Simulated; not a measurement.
# OSnN2H4, a composed functional: a self-consistent calculation at fixed positions

Program: an electronic-structure code (development build), plane waves with its own PAW datasets. The system is an isolated atom, molecule or cluster in a periodic box.

## Input

Lengths are in Å, energies in eV and positions fractional. Keys for the starting density, mixing and convergence are left out.

```yaml
crystal:
  lattice:
    - [11.413091, 0.0, 0.0]
    - [0.0, 12.315971, 0.0]
    - [0.0, 0.0, 10.195463]
  atoms:
    - { symbol: O, position: [0.533146164, 0.317113597, 0.616321459] }
    - { symbol: Sn, position: [0.453404948, 0.393752739, 0.472291564] }
    - { symbol: "N", position: [0.494058053, 0.539646287, 0.424283977] }
    - { symbol: "N", position: [0.575490219, 0.591063579, 0.504625868] }
    - { symbol: H, position: [0.614230177, 0.343253956, 0.616931396] }
    - { symbol: H, position: [0.342200204, 0.337123817, 0.383068604] }
    - { symbol: H, position: [0.657799796, 0.581069466, 0.458807191] }
    - { symbol: H, position: [0.556218441, 0.682886403, 0.488596841] }
kpoints:
  mp_grid: { grid: [1, 1, 1], shift: [0.0, 0.0, 0.0] }
magnetization:
  spin_polarized: false
scf:
  occupations: { method: fermi_dirac }
  lower_state_search: "off"
hamiltonian:
  pseudopotentials: { kind: paw }
  xc: { exchange: { slater: 0.19, b88: 0.81 }, correlation: pbe }
basis:
  ecutwfc: 420
```

## Result

- Free energy: -7388.7114 eV per cell, -923.5889 eV per atom (its zero depends on the PAW datasets)
- Energy extrapolated to zero smearing: -7388.7112 eV per cell
- Valence electrons: 34
- k-points at the start of the run: 1
- Spin: not polarised

Electrons near each atom are the smooth valence density's integral over a sphere (radii in Å: O 0.95, Sn 1.40, N 1.02, H 0.66). The spheres may overlap, only waves up to 11 Å⁻¹ are summed, and the values aren't ionic charges.

| Atom | Electrons |
|---|---|
| O 1 | 5.80 |
| Sn 2 | 12.70 |
| N 3 | 5.08 |
| N 4 | 5.37 |
| H 5 | 1.02 |
| H 6 | 0.63 |
| H 7 | 0.90 |
| H 8 | 0.75 |

Long-wave Fourier components of the smooth valence density, as its integral over the cell times exp(-iG·r), in electrons:

| h k l | d, Å | Re | Im |
|---|---|---|---|
| 0 1 0 | 12.316 | -24.1 | -10.0 |
| 1 0 0 | 11.413 | -30.5 | 0.27 |
| 0 0 1 | 10.195 | -29.6 | -0.68 |
| 1 1 0 | 8.371 | 18.5 | 9.35 |
| 1 -1 0 | 8.371 | 24.8 | -9.14 |
| 0 1 1 | 7.854 | 24.2 | 10.2 |
| 0 1 -1 | 7.854 | 18.6 | 5.47 |
| 1 0 1 | 7.604 | 24.3 | 0.22 |
| 1 0 -1 | 7.604 | 28.9 | -0.47 |
| 1 1 1 | 6.470 | -17.7 | -7.70 |
| 1 1 -1 | 6.470 | -14.5 | -7.17 |
| 1 -1 1 | 6.470 | -18.2 | 3.26 |
| 1 -1 -1 | 6.470 | -26.6 | 11.1 |
| 0 2 0 | 6.158 | 4.21 | 9.32 |

This state isn't known to be the ground state.
